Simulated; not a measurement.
# Al16C16Mg8, a composed functional: a self-consistent calculation at fixed positions

Program: an electronic-structure code (development build), plane waves with its own PAW datasets. The cell is a slab in vacuum. It was generated, and needn't be a real material.

## Input

Lengths are in Å, energies in eV and positions fractional. Keys for the starting density, mixing and convergence are left out.

```yaml
crystal:
  lattice:
    - [5.783916, 0.0, 0.0]
    - [-0.025755, 3.508332, 0.0]
    - [0.0, 0.0, 39.84206668]
  atoms:
    - { symbol: Al, position: [0.397634, 0.231147, 0.21334235] }
    - { symbol: Al, position: [0.390267, 0.742345, 0.28541707] }
    - { symbol: Al, position: [0.355838, 0.155782, 0.36617937] }
    - { symbol: Al, position: [0.36982, 0.618171, 0.43658277] }
    - { symbol: Al, position: [0.367313, 0.142088, 0.51135925] }
    - { symbol: Al, position: [0.387857, 0.557056, 0.58703278] }
    - { symbol: Al, position: [0.378412, 0.03324, 0.66068691] }
    - { symbol: Al, position: [0.348305, 0.522808, 0.73489733] }
    - { symbol: Al, position: [0.620604, 0.212507, 0.2639665] }
    - { symbol: Al, position: [0.62022, 0.678148, 0.34357311] }
    - { symbol: Al, position: [0.613639, 0.160448, 0.41169198] }
    - { symbol: Al, position: [0.602444, 0.654879, 0.48890833] }
    - { symbol: Al, position: [0.62976, 0.11808, 0.56496655] }
    - { symbol: Al, position: [0.611513, 0.598314, 0.63699979] }
    - { symbol: Al, position: [0.604727, 0.075328, 0.71626645] }
    - { symbol: Al, position: [0.624394, 0.529581, 0.78665765] }
    - { symbol: C, position: [0.730659, 0.246995, 0.21607582] }
    - { symbol: C, position: [0.740323, 0.72988, 0.28825952] }
    - { symbol: C, position: [0.741127, 0.218977, 0.36617286] }
    - { symbol: C, position: [0.709051, 0.690945, 0.43693086] }
    - { symbol: C, position: [0.72636, 0.115663, 0.51761427] }
    - { symbol: C, position: [0.70918, 0.582062, 0.58703278] }
    - { symbol: C, position: [0.740862, 0.044351, 0.66186049] }
    - { symbol: C, position: [0.719851, 0.541536, 0.73609287] }
    - { symbol: C, position: [0.283207, 0.205366, 0.26999624] }
    - { symbol: C, position: [0.28451, 0.69202, 0.34037606] }
    - { symbol: C, position: [0.251075, 0.138508, 0.41542662] }
    - { symbol: C, position: [0.279671, 0.609727, 0.49132625] }
    - { symbol: C, position: [0.243702, 0.146655, 0.56442327] }
    - { symbol: C, position: [0.254284, 0.54714, 0.64252448] }
    - { symbol: C, position: [0.269109, 0.076807, 0.71588176] }
    - { symbol: C, position: [0.282899, 0.482067, 0.78603305] }
    - { symbol: Mg, position: [0.995186, 0.739516, 0.24477851] }
    - { symbol: Mg, position: [0.012419, 0.174604, 0.31404331] }
    - { symbol: Mg, position: [0.014892, 0.648288, 0.3882887] }
    - { symbol: Mg, position: [0.041182, 0.164846, 0.46792947] }
    - { symbol: Mg, position: [0.992754, 0.59744, 0.53620043] }
    - { symbol: Mg, position: [0.984874, 0.071202, 0.61287594] }
    - { symbol: Mg, position: [0.002814, 0.592559, 0.68723682] }
    - { symbol: Mg, position: [0.999233, 0.056461, 0.75795415] }
kpoints:
  mp_grid: { grid: [3, 5, 1], shift: [0.5, 0.5, 0.0] }
magnetization:
  spin_polarized: false
scf:
  occupations: { method: fermi_dirac }
  lower_state_search: "off"
hamiltonian:
  pseudopotentials: { kind: paw }
  xc: { exchange: r2scan, correlation: pbesol }
efield:
  axis: 3
  dipole_correction: true
  amplitude: -0.185
basis:
  ecutwfc: 500
```

## Result

- Free energy: -28138.1847 eV per cell, -703.4546 eV per atom (its zero depends on the PAW datasets)
- Energy extrapolated to zero smearing: -28138.0992 eV per cell
- Valence electrons: 192
- k-points at the start of the run: 8
- Spin: not polarised

Electrons near each atom are the smooth valence density's integral over a sphere (radii in Å: Al 1.40, C 1.06, Mg 1.40). The spheres may overlap, only waves up to 11 Å⁻¹ are summed, and the values aren't ionic charges.

| Atom | Electrons |
|---|---|
| Al 1 | 2.17 |
| Al 2 | 3.15 |
| Al 3 | 2.96 |
| Al 4 | 3.00 |
| Al 5 | 3.06 |
| Al 6 | 3.18 |
| Al 7 | 2.92 |
| Al 8 | 3.28 |
| Al 9 | 3.20 |
| Al 10 | 2.87 |
| Al 11 | 3.07 |
| Al 12 | 2.97 |
| Al 13 | 3.12 |
| Al 14 | 2.99 |
| Al 15 | 3.04 |
| Al 16 | 2.21 |
| C 17 | 3.55 |
| C 18 | 3.88 |
| C 19 | 3.93 |
| C 20 | 3.88 |
| C 21 | 3.89 |
| C 22 | 4.08 |
| C 23 | 3.83 |
| C 24 | 3.92 |
| C 25 | 4.01 |
| C 26 | 3.93 |
| C 27 | 3.96 |
| C 28 | 4.10 |
| C 29 | 3.84 |
| C 30 | 3.90 |
| C 31 | 4.07 |
| C 32 | 3.49 |
| Mg 33 | 8.89 |
| Mg 34 | 8.91 |
| Mg 35 | 9.00 |
| Mg 36 | 8.95 |
| Mg 37 | 8.96 |
| Mg 38 | 8.90 |
| Mg 39 | 8.96 |
| Mg 40 | 8.93 |

Long-wave Fourier components of the smooth valence density, as its integral over the cell times exp(-iG·r), in electrons:

| h k l | d, Å | Re | Im |
|---|---|---|---|
| 0 0 1 | 39.842 | -98.0 | 0.97 |
| 0 0 2 | 19.921 | -29.0 | 0.21 |
| 0 0 3 | 13.281 | 21.7 | -0.28 |
| 0 0 4 | 9.960 | 24.4 | -1.43 |
| 0 0 5 | 7.968 | -4.56 | 1.48 |
| 0 0 6 | 6.640 | -15.8 | -0.76 |
| 1 0 0 | 5.784 | 40.5 | -2.94 |
| 1 0 1 | 5.724 | -19.6 | 3.26 |
| 1 0 -1 | 5.724 | -23.7 | 2.09 |
| 0 0 7 | 5.692 | -5.32 | 2.16 |
| 1 0 2 | 5.554 | -1.39 | -2.24 |
| 1 0 -2 | 5.554 | -12.1 | -0.99 |
| 1 0 3 | 5.303 | 0.84 | 1.24 |
| 1 0 -3 | 5.303 | 13.6 | -0.18 |

This state isn't known to be the ground state.
